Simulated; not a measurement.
# P2ZrH2O6, r2SCAN: a self-consistent calculation at fixed positions

Program: an electronic-structure code (development build), plane waves with its own PAW datasets. The cell is strained, with displaced atoms. It was generated, and needn't be a real material.

## Input

Lengths are in Å, energies in eV and positions fractional. Keys for the starting density, mixing and convergence are left out.

```yaml
crystal:
  lattice:
    - [5.613632, 0.094768, 0.173253]
    - [-2.724745, 4.561387, -0.183322]
    - [0.178401, -0.114972, 5.663143]
  atoms:
    - { symbol: P, position: [0.331328, 0.669986, 0.304886] }
    - { symbol: P, position: [0.656382, 0.337652, 0.696186] }
    - { symbol: Zr, position: [0.008406, 0.995899, 0.002544] }
    - { symbol: H, position: [0.33471, 0.665185, 0.562844] }
    - { symbol: H, position: [0.663119, 0.322835, 0.443533] }
    - { symbol: O, position: [0.178618, 0.826388, 0.216159] }
    - { symbol: O, position: [0.186829, 0.369493, 0.211573] }
    - { symbol: O, position: [0.645885, 0.826906, 0.218758] }
    - { symbol: O, position: [0.818184, 0.173877, 0.788203] }
    - { symbol: O, position: [0.824591, 0.640592, 0.795933] }
    - { symbol: O, position: [0.359214, 0.186485, 0.789475] }
kpoints:
  mp_grid: { grid: [4, 4, 3], shift: [0.0, 0.0, 0.5] }
magnetization:
  spin_polarized: false
scf:
  occupations: { method: fermi_dirac }
  lower_state_search: "off"
hamiltonian:
  pseudopotentials: { kind: paw }
  xc: r2scan
basis:
  ecutwfc: 500
```

## Result

- Free energy: -9165.3503 eV per cell, -833.2137 eV per atom (its zero depends on the PAW datasets)
- Energy extrapolated to zero smearing: -9165.3503 eV per cell
- Valence electrons: 60
- k-points at the start of the run: 26
- Spin: not polarised

Electrons near each atom are the smooth valence density's integral over a sphere (radii in Å: P 1.39, Zr 1.40, H 0.66, O 0.95). The spheres may overlap, only waves up to 11 Å⁻¹ are summed, and the values aren't ionic charges.

| Atom | Electrons |
|---|---|
| P 1 | 8.48 |
| P 2 | 8.31 |
| Zr 3 | 10.23 |
| H 4 | 0.72 |
| H 5 | 0.74 |
| O 6 | 5.90 |
| O 7 | 6.06 |
| O 8 | 5.88 |
| O 9 | 5.80 |
| O 10 | 6.04 |
| O 11 | 5.97 |

Long-wave Fourier components of the smooth valence density, as the integral over the cell of the density times exp(-iG·r), in electrons:

| h k l | d, Å | Re | Im |
|---|---|---|---|
| 0 0 1 | 5.651 | 13.2 | -0.27 |
| 1 0 0 | 4.866 | 6.94 | -0.53 |
| 1 -1 0 | 4.710 | 7.30 | -0.66 |
| 0 1 0 | 4.604 | 7.10 | 0.26 |
| 1 -1 1 | 3.760 | 22.3 | -0.73 |
| 1 0 1 | 3.748 | -4.00 | -0.33 |
| 0 1 -1 | 3.647 | -4.75 | 0.36 |
| 1 0 -1 | 3.630 | 21.9 | -0.06 |
| 0 1 1 | 3.497 | 21.1 | -0.32 |
| 1 -1 -1 | 3.491 | -3.86 | -0.96 |
| 0 0 2 | 2.825 | -18.6 | 0.77 |
| 2 -1 0 | 2.801 | 0.81 | -1.08 |
| 1 1 0 | 2.734 | 0.77 | 1.09 |
| 1 -2 0 | 2.651 | 0.55 | -0.18 |

This state isn't known to be the ground state.
